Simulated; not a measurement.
# SiC2H8, LDA: a self-consistent calculation at fixed positions

Program: an electronic-structure code (development build), plane waves with its own PAW datasets. The system is an isolated atom, molecule or cluster in a periodic box.

## Input

Lengths are in Å, energies in eV and positions fractional. Keys for the starting density, mixing and convergence are left out.

```yaml
crystal:
  lattice:
    - [12.223843, 0.0, 0.0]
    - [0.0, 12.205473, 0.0]
    - [0.0, 0.0, 14.165774]
  atoms:
    - { symbol: Si, position: [0.509494377, 0.50151187, 0.40376627] }
    - { symbol: C, position: [0.441051965, 0.52874804, 0.523671575] }
    - { symbol: C, position: [0.525527384, 0.544668514, 0.598569334] }
    - { symbol: H, position: [0.438569663, 0.539641449, 0.335305197] }
    - { symbol: H, position: [0.527899263, 0.389158026, 0.393184177] }
    - { symbol: H, position: [0.611426804, 0.562929701, 0.402237259] }
    - { symbol: H, position: [0.390450485, 0.45416831, 0.539526806] }
    - { symbol: H, position: [0.388573196, 0.59277289, 0.517799163] }
    - { symbol: H, position: [0.485951442, 0.554646755, 0.664694803] }
    - { symbol: H, position: [0.576890124, 0.610841974, 0.580412046] }
    - { symbol: H, position: [0.577062474, 0.46932784, 0.602783757] }
kpoints:
  mp_grid: { grid: [1, 1, 1], shift: [0.0, 0.0, 0.0] }
magnetization:
  spin_polarized: false
scf:
  occupations: { method: fermi_dirac }
  lower_state_search: "off"
hamiltonian:
  pseudopotentials: { kind: paw }
  xc: lda
basis:
  ecutwfc: 420
```

## Result

- Free energy: -1219.3171 eV per cell, -110.8470 eV per atom (its zero depends on the PAW datasets)
- Energy extrapolated to zero smearing: -1219.3171 eV per cell
- Valence electrons: 20
- k-points at the start of the run: 1
- Spin: not polarised

Electrons near each atom are the smooth valence density's integral over a sphere (radii in Å: Si 1.40, C 1.06, H 0.66). The spheres may overlap, only waves up to 11 Å⁻¹ are summed, and the values aren't ionic charges.

| Atom | Electrons |
|---|---|
| Si 1 | 4.33 |
| C 2 | 4.60 |
| C 3 | 4.71 |
| H 4 | 0.77 |
| H 5 | 0.76 |
| H 6 | 0.72 |
| H 7 | 0.82 |
| H 8 | 0.96 |
| H 9 | 0.90 |
| H 10 | 0.91 |
| H 11 | 0.83 |

Long-wave Fourier components of the smooth valence density, as its integral over the cell times exp(-iG·r), in electrons:

| h k l | d, Å | Re | Im |
|---|---|---|---|
| 0 0 1 | 14.166 | -16.3 | 0.90 |
| 1 0 0 | 12.224 | -17.9 | -0.54 |
| 0 1 0 | 12.206 | -18.2 | 2.83 |
| 1 0 1 | 9.255 | 14.4 | -0.18 |
| 1 0 -1 | 9.255 | 14.6 | 1.62 |
| 0 1 1 | 9.247 | 13.7 | -3.19 |
| 0 1 -1 | 9.247 | 15.9 | -1.42 |
| 1 1 0 | 8.637 | 16.4 | -1.88 |
| 1 -1 0 | 8.637 | 16.3 | 3.06 |
| 1 1 1 | 7.374 | -12.1 | 2.02 |
| 1 1 -1 | 7.374 | -14.5 | 0.50 |
| 1 -1 1 | 7.374 | -14.2 | -1.72 |
| 1 -1 -1 | 7.374 | -12.2 | -3.77 |
| 0 0 2 | 7.083 | 7.84 | -2.01 |

This state isn't known to be the ground state.
